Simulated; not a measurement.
# B2Ir3, a composed functional: a self-consistent calculation at fixed positions

Program: an electronic-structure code (development build), plane waves with its own PAW datasets. The cell is a crystal's, with a point defect. It was generated, and needn't be a real material.

## Input

Lengths are in Å, energies in eV and positions fractional. Keys for the starting density, mixing and convergence are left out.

```yaml
crystal:
  lattice:
    - [2.798877, 4.832498, -0.002404]
    - [2.793645, -4.829474, 0.002124]
    - [0.021317, 0.001505, -3.19264]
  atoms:
    - { symbol: B, position: [0.33938, 0.673342, 0.027354] }
    - { symbol: B, position: [0.676375, 0.328491, 0.0169] }
    - { symbol: Ir, position: [0.499208, 0.988704, 0.489644], spin: 1.0 }
    - { symbol: Ir, position: [0.993808, 0.499272, 0.506175], spin: 1.0 }
    - { symbol: Ir, position: [0.504541, 0.497007, 0.511641], spin: 1.0 }
kpoints:
  mp_grid: { grid: [4, 4, 6], shift: [0, 0, 0] }
magnetization:
  spin_polarized: true
scf:
  occupations: { method: fermi_dirac, width: 0.0834 }
hamiltonian:
  pseudopotentials: { kind: paw }
  xc: { preset: r2scan0, exx: 0.195 }
basis:
  ecutwfc: 500
```

## Result

- Free energy: -36147.3903 eV per cell, -7229.4781 eV per atom (its zero depends on the PAW datasets)
- Energy extrapolated to zero smearing: -36147.3813 eV per cell
- Valence electrons: 57
- k-points at the start of the run: 52
- Spin: collinear
- Total spin moment of the cell: about 0.1 μB

Electrons near each atom are the smooth valence density's integral over a sphere (radii in Å: B 1.15, Ir 1.40). The spheres may overlap, only waves up to 11 Å⁻¹ are summed, and the values aren't ionic charges. The spin moments are the program's own, from other spheres that don't overlap.

| Atom | Electrons | Spin moment, μB |
|---|---|---|
| B 1 | 2.89 | 0.01 |
| B 2 | 2.89 | 0.01 |
| Ir 3 | 16.04 | 0.01 |
| Ir 4 | 16.01 | 0.01 |
| Ir 5 | 15.97 | 0.01 |

Long-wave Fourier components of the smooth valence density, as its integral over the cell times exp(-iG·r), in electrons:

| h k l | d, Å | Re | Im |
|---|---|---|---|
| 1 0 0 | 4.842 | -15.6 | 0.96 |
| 0 1 0 | 4.838 | -15.5 | 0.66 |
| 1 -1 0 | 4.831 | -15.7 | -0.11 |
| 0 0 1 | 3.193 | -28.7 | 0.03 |
| 1 1 0 | 2.796 | -7.06 | -1.41 |
| 2 -1 0 | 2.792 | -7.05 | -0.76 |
| 1 -2 0 | 2.790 | -6.98 | 2.09 |
| 1 0 1 | 2.673 | 7.62 | -0.05 |
| 0 1 1 | 2.671 | 7.93 | -1.85 |
| 1 -1 1 | 2.665 | 7.74 | 1.25 |
| 1 -1 -1 | 2.662 | 7.44 | -0.88 |
| 0 1 -1 | 2.658 | 7.64 | 0.97 |
| 1 0 -1 | 2.658 | 7.77 | -0.94 |
| 2 0 0 | 2.421 | 22.2 | 0.39 |

This state isn't known to be the ground state.
